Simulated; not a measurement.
# S2CuSc, HSE06: a self-consistent calculation at fixed positions

Program: an electronic-structure code (development build), plane waves with its own PAW datasets. The cell matches entry 1527295 of the Crystallography Open Database, at 1.034 times its volume per atom.

## Input

Lengths are in Å, energies in eV and positions fractional. Keys for the starting density, mixing and convergence are left out.

```yaml
crystal:
  lattice:
    - [3.77516884, 0.0, 0.0]
    - [-1.88758442, 3.26938945, 0.0]
    - [0.0, 0.0, 6.16638887]
  atoms:
    - { symbol: S, position: [0.3333, 0.6667, 0.776] }
    - { symbol: S, position: [0.6667, 0.3333, 0.2542] }
    - { symbol: Cu, position: [0.3333, 0.6667, 0.4126], spin: 1.0 }
    - { symbol: Sc, position: [0.0, 0.0, 0.0] }
kpoints:
  mp_grid: { grid: [3, 3, 2], shift: [0, 0, 0] }
magnetization:
  spin_polarized: true
scf:
  occupations: { method: fermi_dirac }
hamiltonian:
  pseudopotentials: { kind: paw }
  xc: hse06
basis:
  ecutwfc: 420
```

## Result

The hybrid ran on the mesh above. Its free energy and density were then corrected to a 6×6×3 mesh, by adding the change that a PBE run showed between the two meshes.

- Free energy: -10571.0946 eV per cell, -2642.7736 eV per atom (its zero depends on the PAW datasets)
- Valence electrons: 42
- k-points at the start of the run: 8
- Spin: collinear, with every site's spin moment under 0.01 μB

Electrons near each atom are the smooth valence density's integral over a sphere (radii in Å: S 1.32, Cu 1.40, Sc 1.40). The spheres may overlap, only waves up to 11 Å⁻¹ are summed, and the values aren't ionic charges.

| Atom | Electrons |
|---|---|
| S 1 | 5.47 |
| S 2 | 5.50 |
| Cu 3 | 18.68 |
| Sc 4 | 9.40 |

Long-wave Fourier components of the smooth valence density, as its integral over the cell times exp(-iG·r), in electrons:

| h k l | d, Å | Re | Im |
|---|---|---|---|
| 0 0 1 | 6.166 | -5.17 | -9.21 |
| 1 -1 0 | 3.269 | -4.01 | 13.1 |
| 0 1 0 | 3.269 | -4.00 | 13.1 |
| 1 0 0 | 3.269 | -4.00 | -13.1 |
| 0 0 2 | 3.083 | 7.71 | 14.2 |
| 1 -1 1 | 2.889 | 14.2 | -6.42 |
| 1 -1 -1 | 2.889 | 9.69 | -14.0 |
| 0 1 1 | 2.889 | 14.2 | -6.43 |
| 0 1 -1 | 2.889 | 9.69 | -14.0 |
| 1 0 1 | 2.889 | 9.69 | 14.0 |
| 1 0 -1 | 2.889 | 14.2 | 6.43 |
| 1 -1 2 | 2.243 | -6.94 | -0.82 |
| 1 -1 -2 | 2.243 | 13.1 | 10.8 |
| 0 1 2 | 2.243 | -6.94 | -0.81 |

This state isn't known to be the ground state.
